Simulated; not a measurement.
# Rh4Mn12N4, r2SCAN +U: a self-consistent calculation at fixed positions

Program: an electronic-structure code (development build), plane waves with its own PAW datasets. The cell is strained, with displaced atoms. It was generated, and needn't be a real material. It carries a charge of -1 e.

## Input

Lengths are in Å, energies in eV and positions fractional. Keys for the starting density, mixing and convergence are left out.

```yaml
crystal:
  lattice:
    - [4.031081, -0.029318, -3.968538]
    - [-0.065951, 7.919916, -0.007316]
    - [3.979307, -0.036634, 3.916764]
  atoms:
    - { symbol: Rh, position: [0.978876, 0.997724, 0.020617], spin: -1.0 }
    - { symbol: Rh, position: [0.003906, 0.493439, 0.979566], spin: 1.0 }
    - { symbol: Rh, position: [0.509239, 0.985237, 0.508914], spin: -1.0 }
    - { symbol: Rh, position: [0.469194, 0.501834, 0.515814], spin: -1.0 }
    - { symbol: Mn, position: [0.255234, 0.244487, 0.733675], spin: -4.5 }
    - { symbol: Mn, position: [0.251734, 0.730997, 0.770403], spin: 4.5 }
    - { symbol: Mn, position: [0.787469, 0.253632, 0.237829], spin: 4.5 }
    - { symbol: Mn, position: [0.759022, 0.750036, 0.248711], spin: 4.5 }
    - { symbol: Mn, position: [0.005123, 0.998885, 0.490534], spin: -4.5 }
    - { symbol: Mn, position: [0.001037, 0.494898, 0.478676], spin: 4.5 }
    - { symbol: Mn, position: [0.506798, 0.007149, 0.9921], spin: 4.5 }
    - { symbol: Mn, position: [0.491073, 0.510833, 0.014958], spin: -4.5 }
    - { symbol: Mn, position: [0.271033, 0.241443, 0.251313], spin: 4.5 }
    - { symbol: Mn, position: [0.247669, 0.739847, 0.239622], spin: 4.5 }
    - { symbol: Mn, position: [0.779698, 0.244314, 0.72892], spin: -4.5 }
    - { symbol: Mn, position: [0.742493, 0.742404, 0.72795], spin: -4.5 }
    - { symbol: "N", position: [0.999317, 0.252534, 0.50916] }
    - { symbol: "N", position: [0.000494, 0.731301, 0.500842] }
    - { symbol: "N", position: [0.507632, 0.254931, 0.014951] }
    - { symbol: "N", position: [0.505433, 0.73001, 0.004851] }
kpoints:
  mp_grid: { grid: [3, 3, 3], shift: [0.5, 0.0, 0.5] }
magnetization:
  spin_polarized: true
scf:
  occupations: { method: gaussian, width: 0.1192 }
hamiltonian:
  pseudopotentials: { kind: paw }
  xc: r2scan
  hubbard:
    projectors: all-electron-ortho-atomic
    sites:
      - { species: Mn, l: d, u_eff: 4.17 }
      - { species: Rh, l: d, u_eff: 1.14 }
total_charge: -1
basis:
  ecutwfc: 500
```

## Result

- Free energy: -74017.6654 eV per cell, -3700.8833 eV per atom (its zero depends on the PAW datasets)
- Energy extrapolated to zero smearing: -74017.6566 eV per cell
- Valence electrons: 269
- k-points at the start of the run: 14
- Spin: collinear

Electrons near each atom are the smooth valence density's integral over a sphere (radii in Å: Rh 1.40, Mn 1.40, N 1.02). The spheres may overlap, only waves up to 11 Å⁻¹ are summed, and the values aren't ionic charges. The spin moments are the program's own, from other spheres that don't overlap.

| Atom | Electrons | Spin moment, μB |
|---|---|---|
| Rh 1 | 16.50 | -0.04 |
| Rh 2 | 16.52 | -0.02 |
| Rh 3 | 16.46 | 0.00 |
| Rh 4 | 16.52 | 0.01 |
| Mn 5 | 14.62 | -3.68 |
| Mn 6 | 14.69 | 3.69 |
| Mn 7 | 14.73 | -3.66 |
| Mn 8 | 14.70 | 3.70 |
| Mn 9 | 14.55 | -3.80 |
| Mn 10 | 14.99 | -3.47 |
| Mn 11 | 14.51 | -3.76 |
| Mn 12 | 15.14 | -3.25 |
| Mn 13 | 14.77 | 3.54 |
| Mn 14 | 14.75 | 3.65 |
| Mn 15 | 15.00 | 3.29 |
| Mn 16 | 14.73 | 3.62 |
| N 17 | 5.45 | 0.06 |
| N 18 | 5.25 | -0.08 |
| N 19 | 5.18 | 0.08 |
| N 20 | 5.37 | -0.07 |

Long-wave Fourier components of the smooth valence density, as the integral over the cell of the density times exp(-iG·r), in electrons:

| h k l | d, Å | Re | Im |
|---|---|---|---|
| 0 1 0 | 7.919 | -3.23 | 1.03 |
| 1 0 0 | 5.656 | 3.74 | -1.22 |
| 0 0 1 | 5.582 | -1.45 | -1.49 |
| 1 -1 0 | 4.625 | 0.15 | 12.8 |
| 0 1 -1 | 4.591 | -0.58 | 3.87 |
| 1 1 0 | 4.580 | -0.68 | 1.91 |
| 0 1 1 | 4.535 | -0.25 | -0.60 |
| 1 0 1 | 4.005 | -11.3 | -3.41 |
| 0 2 0 | 3.959 | -10.9 | -7.65 |
| 1 0 -1 | 3.942 | -12.1 | 4.56 |
| 1 -1 1 | 3.598 | -6.84 | -3.83 |
| 1 1 1 | 3.550 | 6.93 | -1.62 |
| 1 1 -1 | 3.532 | 3.96 | 4.81 |
| 1 -1 -1 | 3.526 | 0.26 | 2.59 |

This state isn't known to be the ground state.
